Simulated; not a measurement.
# PtK2Cl6, PBE: a self-consistent calculation at fixed positions

Program: an electronic-structure code (development build), plane waves with its own PAW datasets. The cell matches entry 1010636 of the Crystallography Open Database, at 0.983 times its volume per atom.

## Input

Lengths are in Å, energies in eV and positions fractional. Keys for the starting density, mixing and convergence are left out.

```yaml
crystal:
  lattice:
    - [0.0, 4.79186101, 4.79186101]
    - [4.79186101, 0.0, 4.79186101]
    - [4.79186101, 4.79186101, 0.0]
  atoms:
    - { symbol: Pt, position: [0.0, 0.0, 0.0] }
    - { symbol: K, position: [0.25, 0.25, 0.25] }
    - { symbol: K, position: [0.75, 0.75, 0.75] }
    - { symbol: Cl, position: [0.7437, 0.2563, 0.2563] }
    - { symbol: Cl, position: [0.2563, 0.7437, 0.2563] }
    - { symbol: Cl, position: [0.2563, 0.7437, 0.7437] }
    - { symbol: Cl, position: [0.7437, 0.2563, 0.7437] }
    - { symbol: Cl, position: [0.2563, 0.2563, 0.7437] }
    - { symbol: Cl, position: [0.7437, 0.7437, 0.2563] }
kpoints:
  mp_grid: { grid: [3, 3, 3], shift: [0.0, 0.0, 0.0] }
magnetization:
  spin_polarized: true
scf:
  occupations: { method: fermi_dirac, width: 0.0114 }
hamiltonian:
  pseudopotentials: { kind: paw }
  xc: pbe
basis:
  ecutwfc: 420
```

## Result

- Free energy: -22085.7401 eV per cell, -2453.9711 eV per atom (its zero depends on the PAW datasets)
- Energy extrapolated to zero smearing: -22085.7401 eV per cell
- Valence electrons: 78
- k-points at the start of the run: 4
- Spin: collinear, with every site's spin moment under 0.01 μB

Electrons near each atom are the smooth valence density's integral over a sphere (radii in Å: Pt 1.40, K 1.40, Cl 1.28). The spheres may overlap, only waves up to 11 Å⁻¹ are summed, and the values aren't ionic charges.

| Atom | Electrons |
|---|---|
| Pt 1 | 16.76 |
| K 2 | 7.81 |
| K 3 | 7.81 |
| Cl 4 | 6.16 |
| Cl 5 | 6.16 |
| Cl 6 | 6.16 |
| Cl 7 | 6.16 |
| Cl 8 | 6.16 |
| Cl 9 | 6.16 |

Long-wave Fourier components of the smooth valence density, as its integral over the cell times exp(-iG·r), in electrons:

| h k l | d, Å | Re | Im |
|---|---|---|---|
| 0 0 1 | 5.533 | 13.8 | 0.00 |
| 0 1 0 | 5.533 | 13.8 | 0.00 |
| 1 0 0 | 5.533 | 13.8 | 0.00 |
| 1 1 1 | 5.533 | 13.8 | 0.00 |
| 0 1 1 | 4.792 | 11.3 | 0.00 |
| 1 0 1 | 4.792 | 11.3 | 0.00 |
| 1 1 0 | 4.792 | 11.3 | 0.00 |
| 1 2 1 | 3.388 | 14.7 | 0.00 |
| 2 1 1 | 3.388 | 14.7 | 0.00 |
| 0 1 -1 | 3.388 | 14.7 | 0.00 |
| 1 0 -1 | 3.388 | 14.7 | 0.00 |
| 1 1 2 | 3.388 | 14.7 | 0.00 |
| 1 -1 0 | 3.388 | 14.7 | 0.00 |
| 0 1 2 | 2.890 | 10.7 | 0.00 |

This state isn't known to be the ground state.
